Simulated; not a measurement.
# CaCuO2, LDA with spin-orbit coupling: a self-consistent calculation at fixed positions

Program: an electronic-structure code (development build), plane waves with its own PAW datasets. The cell is strained, with displaced atoms. It was generated, and needn't be a real material.

## Input

Lengths are in Å, energies in eV and positions fractional. Keys for the starting density, mixing and convergence are left out.

```yaml
crystal:
  lattice:
    - [4.039524, 0.020682, -0.023275]
    - [0.020682, 3.970691, -0.136788]
    - [-0.019178, -0.112709, 3.19756]
  atoms:
    - { symbol: Ca, position: [0.499954, 0.500383, 0.491143] }
    - { symbol: Cu, position: [0.992517, 0.007561, 0.017658], spin: 1, spin_axis: [-0.00599, -0.03523, 0.99936] }
    - { symbol: O, position: [0.006818, 0.486968, 0.030537] }
    - { symbol: O, position: [0.49955, 0.032217, 0.98193] }
kpoints:
  mp_grid: { grid: [5, 5, 6], shift: [0.5, 0.5, 0.5] }
magnetization:
  noncollinear: true
  spin_orbit: true
scf:
  occupations: { method: fermi_dirac }
hamiltonian:
  pseudopotentials: { kind: paw_fr }
  xc: lda
basis:
  ecutwfc: 420
```

## Result

- Free energy: -9441.1805 eV per cell, -2360.2951 eV per atom (its zero depends on the PAW datasets)
- Energy extrapolated to zero smearing: -9441.1532 eV per cell
- Valence electrons: 41
- k-points at the start of the run: 150
- Spin: spinor wavefunctions, with every site's spin moment under 0.01 μB

Electrons near each atom are the smooth valence density's integral over a sphere (radii in Å: Ca 1.40, Cu 1.40, O 0.95). The spheres may overlap, only waves up to 11 Å⁻¹ are summed, and the values aren't ionic charges.

| Atom | Electrons |
|---|---|
| Ca 1 | 8.53 |
| Cu 2 | 18.84 |
| O 3 | 5.60 |
| O 4 | 5.58 |

Long-wave Fourier components of the smooth valence density, as its integral over the cell times exp(-iG·r), in electrons:

| h k l | d, Å | Re | Im |
|---|---|---|---|
| 1 0 0 | 4.039 | 9.09 | 0.52 |
| 0 1 0 | 3.963 | 9.00 | -2.21 |
| 0 0 1 | 3.192 | 18.0 | -2.34 |
| 1 1 0 | 2.843 | 10.9 | 0.69 |
| 1 -1 0 | 2.815 | 10.8 | 0.99 |
| 0 1 -1 | 2.575 | 18.2 | -1.75 |
| 1 0 -1 | 2.518 | 17.8 | 2.83 |
| 1 0 1 | 2.491 | 17.7 | -1.92 |
| 0 1 1 | 2.405 | 17.2 | -1.71 |
| 1 1 -1 | 2.187 | 1.59 | 1.85 |
| 1 -1 1 | 2.156 | 1.82 | -0.44 |
| 1 -1 -1 | 2.069 | 1.50 | 2.08 |
| 1 1 1 | 2.064 | 1.72 | -0.74 |
| 2 0 0 | 2.020 | 21.1 | 0.84 |

This state isn't known to be the ground state.
